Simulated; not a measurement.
# BaSnAg2S4, r2SCAN: a self-consistent calculation at fixed positions

Program: an electronic-structure code (development build), plane waves with its own PAW datasets. The cell is strained, with displaced atoms. It was generated, and needn't be a real material.

## Input

Lengths are in Å, energies in eV and positions fractional. Keys for the starting density, mixing and convergence are left out.

```yaml
crystal:
  lattice:
    - [-3.490121, 3.95054, 3.405762]
    - [3.637665, -3.89864, 3.497719]
    - [3.590389, 3.986679, -3.344298]
  atoms:
    - { symbol: Ba, position: [0.01538, 0.007079, 0.015772] }
    - { symbol: Sn, position: [0.508143, 0.990748, 0.482602] }
    - { symbol: Ag, position: [0.20725, 0.504411, 0.710315] }
    - { symbol: Ag, position: [0.792341, 0.511795, 0.298307] }
    - { symbol: S, position: [0.545465, 0.401068, 0.526205] }
    - { symbol: S, position: [0.862359, 0.004461, 0.470336] }
    - { symbol: S, position: [0.456028, 0.98649, 0.851532] }
    - { symbol: S, position: [0.16539, 0.614229, 0.137437] }
kpoints:
  mp_grid: { grid: [4, 4, 4], shift: [0.0, 0.0, 0.5] }
magnetization:
  spin_polarized: false
scf:
  occupations: { method: gaussian, width: 0.0504 }
  lower_state_search: "off"
hamiltonian:
  pseudopotentials: { kind: paw }
  xc: r2scan
basis:
  ecutwfc: 500
```

## Result

- Free energy: -30841.1428 eV per cell, -3855.1428 eV per atom (its zero depends on the PAW datasets)
- Energy extrapolated to zero smearing: -30841.1428 eV per cell
- Valence electrons: 86
- k-points at the start of the run: 32
- Spin: not polarised

Electrons near each atom are the smooth valence density's integral over a sphere (radii in Å: Ba 1.40, Sn 1.40, Ag 1.40, S 1.32). The spheres may overlap, only waves up to 11 Å⁻¹ are summed, and the values aren't ionic charges.

| Atom | Electrons |
|---|---|
| Ba 1 | 7.32 |
| Sn 2 | 12.56 |
| Ag 3 | 18.00 |
| Ag 4 | 18.00 |
| S 5 | 5.40 |
| S 6 | 5.51 |
| S 7 | 5.37 |
| S 8 | 5.42 |

Long-wave Fourier components of the smooth valence density, as the integral over the cell of the density times exp(-iG·r), in electrons:

| h k l | d, Å | Re | Im |
|---|---|---|---|
| 0 0 1 | 5.407 | -17.0 | -1.53 |
| 1 -1 0 | 5.277 | -15.7 | 0.99 |
| 1 0 0 | 5.244 | 0.43 | -0.49 |
| 0 1 -1 | 5.169 | 0.84 | 0.84 |
| 0 1 0 | 5.097 | -13.0 | 2.60 |
| 1 0 -1 | 4.886 | -13.3 | -4.03 |
| 1 -1 1 | 3.967 | -17.5 | -1.38 |
| 1 -1 -1 | 3.611 | 31.1 | 1.10 |
| 1 1 -1 | 3.449 | 30.6 | -0.95 |
| 1 0 1 | 3.174 | 33.8 | -10.1 |
| 0 1 -2 | 3.089 | 32.9 | -9.15 |
| 1 -2 1 | 3.089 | 34.0 | -8.06 |
| 2 -1 0 | 3.071 | 34.3 | 8.57 |
| 0 1 1 | 3.043 | 4.16 | 3.47 |

This state isn't known to be the ground state.
